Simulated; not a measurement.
# ZrK2B2O6, a composed functional: a self-consistent calculation at fixed positions

Program: an electronic-structure code (development build), plane waves with its own PAW datasets. The cell is strained, with displaced atoms. It was generated, and needn't be a real material.

## Input

Lengths are in Å, energies in eV and positions fractional. Keys for the starting density, mixing and convergence are left out.

```yaml
crystal:
  lattice:
    - [2.669269, 4.631809, -0.005566]
    - [-2.611007, 4.598171, 0.024683]
    - [-0.052856, -3.064461, 5.94227]
  atoms:
    - { symbol: Zr, position: [0.980378, 0.014723, 0.997596] }
    - { symbol: K, position: [0.212135, 0.201743, 0.61404] }
    - { symbol: K, position: [0.7982, 0.791528, 0.371899] }
    - { symbol: B, position: [0.387957, 0.397215, 0.206638] }
    - { symbol: B, position: [0.597098, 0.604003, 0.788356] }
    - { symbol: O, position: [0.233616, 0.26389, 0.222624] }
    - { symbol: O, position: [0.686885, 0.257045, 0.209774] }
    - { symbol: O, position: [0.246934, 0.708907, 0.214676] }
    - { symbol: O, position: [0.294636, 0.746477, 0.769119] }
    - { symbol: O, position: [0.742796, 0.747807, 0.800485] }
    - { symbol: O, position: [0.737073, 0.280576, 0.771866] }
kpoints:
  mp_grid: { grid: [4, 4, 3], shift: [0.0, 0.5, 0.5] }
magnetization:
  spin_polarized: false
scf:
  occupations: { method: gaussian, width: 0.0295 }
  lower_state_search: "off"
hamiltonian:
  pseudopotentials: { kind: paw }
  xc:
    exchange: { pbe: { weight: 1.0, kappa: 0.974, mu: 0.1879 } }
    correlation: pbe
basis:
  ecutwfc: 420
```

## Result

- Free energy: -10943.5071 eV per cell, -994.8643 eV per atom (its zero depends on the PAW datasets)
- Energy extrapolated to zero smearing: -10943.5071 eV per cell
- Valence electrons: 72
- k-points at the start of the run: 24
- Spin: not polarised

Electrons near each atom are the smooth valence density's integral over a sphere (radii in Å: Zr 1.40, K 1.40, B 1.15, O 0.95). The spheres may overlap, only waves up to 11 Å⁻¹ are summed, and the values aren't ionic charges.

| Atom | Electrons |
|---|---|
| Zr 1 | 10.23 |
| K 2 | 7.88 |
| K 3 | 7.88 |
| B 4 | 5.17 |
| B 5 | 5.41 |
| O 6 | 5.88 |
| O 7 | 5.89 |
| O 8 | 5.85 |
| O 9 | 5.86 |
| O 10 | 5.96 |
| O 11 | 5.84 |

Long-wave Fourier components of the smooth valence density, as the integral over the cell of the density times exp(-iG·r), in electrons:

| h k l | d, Å | Re | Im |
|---|---|---|---|
| 0 0 1 | 5.948 | 6.72 | -0.28 |
| 1 1 -1 | 4.463 | 4.10 | -0.46 |
| 1 0 0 | 4.453 | 5.14 | 0.49 |
| 0 1 0 | 4.429 | 5.58 | -0.66 |
| 1 0 -1 | 4.107 | 8.15 | 3.41 |
| 1 1 0 | 4.106 | 7.63 | 1.35 |
| 0 1 -1 | 4.040 | 7.69 | -0.91 |
| 0 1 1 | 3.207 | -0.74 | 0.98 |
| 1 1 -2 | 3.201 | -1.06 | 1.83 |
| 1 0 1 | 3.193 | -1.09 | 0.95 |
| 0 0 2 | 2.974 | -20.6 | -0.51 |
| 1 0 -2 | 2.832 | 23.7 | 0.19 |
| 1 1 1 | 2.829 | 22.3 | 1.61 |
| 0 1 -2 | 2.794 | 23.2 | -1.32 |

This state isn't known to be the ground state.
